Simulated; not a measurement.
# K2Bi2Ir2, a composed functional: a self-consistent calculation at fixed positions

Program: an electronic-structure code (development build), plane waves with its own PAW datasets. The cell is a known structure type with other elements put in, at an estimated volume. It was generated, and needn't be a real material.

## Input

Lengths are in Å, energies in eV and positions fractional. Keys for the starting density, mixing and convergence are left out.

```yaml
crystal:
  lattice:
    - [4.718181, 0.0, 0.0]
    - [0.0, 4.718181, 0.0]
    - [0.0, 0.0, 8.277457]
  atoms:
    - { symbol: K, position: [0.0, 0.5, 0.656] }
    - { symbol: K, position: [0.5, 0.0, 0.344] }
    - { symbol: Bi, position: [0.0, 0.5, 0.196] }
    - { symbol: Bi, position: [0.5, 0.0, 0.804] }
    - { symbol: Ir, position: [0.0, 0.0, 0.0] }
    - { symbol: Ir, position: [0.5, 0.5, 0.0] }
kpoints:
  mp_grid: { grid: [4, 4, 2], shift: [0.5, 0.5, 0.0] }
magnetization:
  spin_polarized: false
scf:
  occupations: { method: fermi_dirac, width: 0.1472 }
  lower_state_search: "off"
hamiltonian:
  pseudopotentials: { kind: paw }
  xc: { exchange: { rpbe: 0.11, b88: 0.89 }, correlation: pbesol }
basis:
  ecutwfc: 420
```

## Result

- Free energy: -51974.1355 eV per cell, -8662.3559 eV per atom (its zero depends on the PAW datasets)
- Energy extrapolated to zero smearing: -51973.9594 eV per cell
- Valence electrons: 82
- k-points at the start of the run: 6
- Spin: not polarised

Electrons near each atom are the smooth valence density's integral over a sphere (radii in Å: K 1.40, Bi 1.40, Ir 1.40). The spheres may overlap, only waves up to 11 Å⁻¹ are summed, and the values aren't ionic charges.

| Atom | Electrons |
|---|---|
| K 1 | 7.85 |
| K 2 | 7.85 |
| Bi 3 | 12.91 |
| Bi 4 | 12.91 |
| Ir 5 | 15.68 |
| Ir 6 | 15.68 |

Long-wave Fourier components of the smooth valence density, as its integral over the cell times exp(-iG·r), in electrons:

| h k l | d, Å | Re | Im |
|---|---|---|---|
| 0 0 1 | 8.277 | 31.8 | 0.00 |
| 0 0 2 | 4.139 | 4.10 | 0.00 |
| 0 1 1 | 4.099 | 0.00 | 9.05 |
| 0 1 -1 | 4.099 | 0.00 | -9.05 |
| 1 0 1 | 4.099 | 0.00 | -9.05 |
| 1 0 -1 | 4.099 | 0.00 | 9.05 |
| 1 1 0 | 3.336 | -6.70 | 0.00 |
| 1 -1 0 | 3.336 | -6.70 | 0.00 |
| 0 1 2 | 3.111 | 0.00 | 19.8 |
| 0 1 -2 | 3.111 | 0.00 | -19.8 |
| 1 0 2 | 3.111 | 0.00 | -19.8 |
| 1 0 -2 | 3.111 | 0.00 | 19.8 |
| 1 1 1 | 3.094 | 21.0 | 0.00 |
| 1 1 -1 | 3.094 | 21.0 | 0.00 |

This state isn't known to be the ground state.
